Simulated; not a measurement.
# S4Tl3Gd, r2SCAN: a self-consistent calculation at fixed positions

Program: an electronic-structure code (development build), plane waves with its own PAW datasets. The cell is a known structure type with other elements put in, at an estimated volume. It was generated, and needn't be a real material.

## Input

Lengths are in Å, energies in eV and positions fractional. Keys for the starting density, mixing and convergence are left out.

```yaml
crystal:
  lattice:
    - [-3.90035942, 3.90035942, 3.90035942]
    - [3.90035942, -3.90035942, 3.90035942]
    - [3.90035942, 3.90035942, -3.90035942]
  atoms:
    - { symbol: S, position: [0.36, 0.36, 0.36] }
    - { symbol: S, position: [0.64, 0.0, 0.0] }
    - { symbol: S, position: [0.0, 0.0, 0.64] }
    - { symbol: S, position: [0.0, 0.64, 0.0] }
    - { symbol: Tl, position: [0.0, 0.5, 0.5] }
    - { symbol: Tl, position: [0.5, 0.0, 0.5] }
    - { symbol: Tl, position: [0.5, 0.5, 0.0] }
    - { symbol: Gd, position: [0.0, 0.0, 0.0] }
kpoints:
  mp_grid: { grid: [3, 3, 3], shift: [0.5, 0.5, 0.5] }
magnetization:
  spin_polarized: false
scf:
  occupations: { method: fermi_dirac }
hamiltonian:
  pseudopotentials: { kind: paw }
  xc: r2scan
basis:
  ecutwfc: 500
```

## Result

- Free energy: -47340.8972 eV per cell, -5917.6121 eV per atom (its zero depends on the PAW datasets)
- Energy extrapolated to zero smearing: -47340.7164 eV per cell
- Valence electrons: 81
- k-points at the start of the run: 14 (the crystal's symmetry wasn't imposed)
- Spin: not polarised

Electrons near each atom are the smooth valence density's integral over a sphere (radii in Å: S 1.32, Tl 1.40, Gd 1.40). The spheres may overlap, only waves up to 11 Å⁻¹ are summed, and the values aren't ionic charges.

| Atom | Electrons |
|---|---|
| S 1 | 5.25 |
| S 2 | 5.25 |
| S 3 | 5.25 |
| S 4 | 5.25 |
| Tl 5 | 11.11 |
| Tl 6 | 11.11 |
| Tl 7 | 11.11 |
| Gd 8 | 16.17 |

Long-wave Fourier components of the smooth valence density, as its integral over the cell times exp(-iG·r), in electrons:

| h k l | d, Å | Re | Im |
|---|---|---|---|
| 0 0 1 | 5.516 | 7.89 | 0.00 |
| 0 1 0 | 5.516 | 7.89 | 0.00 |
| 0 1 -1 | 5.516 | 7.89 | 0.00 |
| 1 0 0 | 5.516 | 7.89 | 0.00 |
| 1 0 -1 | 5.516 | 7.89 | 0.00 |
| 1 -1 0 | 5.516 | 7.89 | 0.00 |
| 1 1 -1 | 3.900 | 29.0 | 0.00 |
| 1 -1 1 | 3.900 | 29.0 | 0.00 |
| 1 -1 -1 | 3.900 | 29.0 | 0.00 |
| 0 1 1 | 3.185 | 2.25 | 7.38 |
| 0 1 -2 | 3.185 | 2.25 | 7.38 |
| 0 2 -1 | 3.185 | 2.26 | -7.38 |
| 1 0 1 | 3.185 | 2.26 | 7.37 |
| 1 0 -2 | 3.185 | 2.26 | 7.37 |

This state isn't known to be the ground state.
